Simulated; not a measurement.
# K2Na2Ti2O8, r2SCAN: a self-consistent calculation at fixed positions

Program: an electronic-structure code (development build), plane waves with its own PAW datasets. The cell is a known structure type with other elements put in, at an estimated volume. It was generated, and needn't be a real material.

## Input

Lengths are in Å, energies in eV and positions fractional. Keys for the starting density, mixing and convergence are left out.

```yaml
crystal:
  lattice:
    - [3.706238, 0.0, 0.0]
    - [0.0, 3.706238, 0.0]
    - [0.0, 0.0, 12.99506]
  atoms:
    - { symbol: K, position: [0.25, 0.25, 0.595] }
    - { symbol: K, position: [0.75, 0.75, 0.405] }
    - { symbol: Na, position: [0.25, 0.25, 0.89446] }
    - { symbol: Na, position: [0.75, 0.75, 0.10554] }
    - { symbol: Ti, position: [0.75, 0.75, 0.74203] }
    - { symbol: Ti, position: [0.25, 0.25, 0.25797] }
    - { symbol: O, position: [0.75, 0.25, 0.7723] }
    - { symbol: O, position: [0.25, 0.75, 0.7723] }
    - { symbol: O, position: [0.25, 0.75, 0.2277] }
    - { symbol: O, position: [0.75, 0.25, 0.2277] }
    - { symbol: O, position: [0.25, 0.25, 0.3897] }
    - { symbol: O, position: [0.75, 0.75, 0.6103] }
    - { symbol: O, position: [0.25, 0.25, 0.0681] }
    - { symbol: O, position: [0.75, 0.75, 0.9319] }
kpoints:
  mp_grid: { grid: [5, 5, 2], shift: [0.0, 0.0, 0.5] }
magnetization:
  spin_polarized: false
scf:
  occupations: { method: fermi_dirac }
  lower_state_search: "off"
hamiltonian:
  pseudopotentials: { kind: paw }
  xc: r2scan
basis:
  ecutwfc: 500
```

## Result

- Free energy: -15624.6595 eV per cell, -1116.0471 eV per atom (its zero depends on the PAW datasets)
- Energy extrapolated to zero smearing: -15624.4317 eV per cell
- Valence electrons: 108
- k-points at the start of the run: 6
- Spin: not polarised

Electrons near each atom are the smooth valence density's integral over a sphere (radii in Å: K 1.40, Na 1.40, Ti 1.40, O 0.95). The spheres may overlap, only waves up to 11 Å⁻¹ are summed, and the values aren't ionic charges.

| Atom | Electrons |
|---|---|
| K 1 | 7.95 |
| K 2 | 7.95 |
| Na 3 | 8.40 |
| Na 4 | 8.40 |
| Ti 5 | 12.73 |
| Ti 6 | 12.73 |
| O 7 | 5.72 |
| O 8 | 5.72 |
| O 9 | 5.72 |
| O 10 | 5.72 |
| O 11 | 5.77 |
| O 12 | 5.77 |
| O 13 | 5.31 |
| O 14 | 5.31 |

Long-wave Fourier components of the smooth valence density, as its integral over the cell times exp(-iG·r), in electrons:

| h k l | d, Å | Re | Im |
|---|---|---|---|
| 0 0 1 | 12.995 | 3.41 | 0.00 |
| 0 0 2 | 6.497 | -23.4 | 0.00 |
| 0 0 3 | 4.332 | -0.95 | 0.00 |
| 0 1 1 | 3.564 | -11.2 | 0.00 |
| 0 1 -1 | 3.564 | 11.2 | 0.00 |
| 1 0 1 | 3.564 | -11.2 | 0.00 |
| 1 0 -1 | 3.564 | 11.2 | 0.00 |
| 0 0 4 | 3.249 | 0.55 | 0.00 |
| 0 1 2 | 3.219 | 7.31 | 0.00 |
| 0 1 -2 | 3.219 | -7.31 | 0.00 |
| 1 0 2 | 3.219 | 7.31 | 0.00 |
| 1 0 -2 | 3.219 | -7.31 | 0.00 |
| 0 1 3 | 2.816 | 19.0 | 0.00 |
| 0 1 -3 | 2.816 | -19.0 | 0.00 |

This state isn't known to be the ground state.
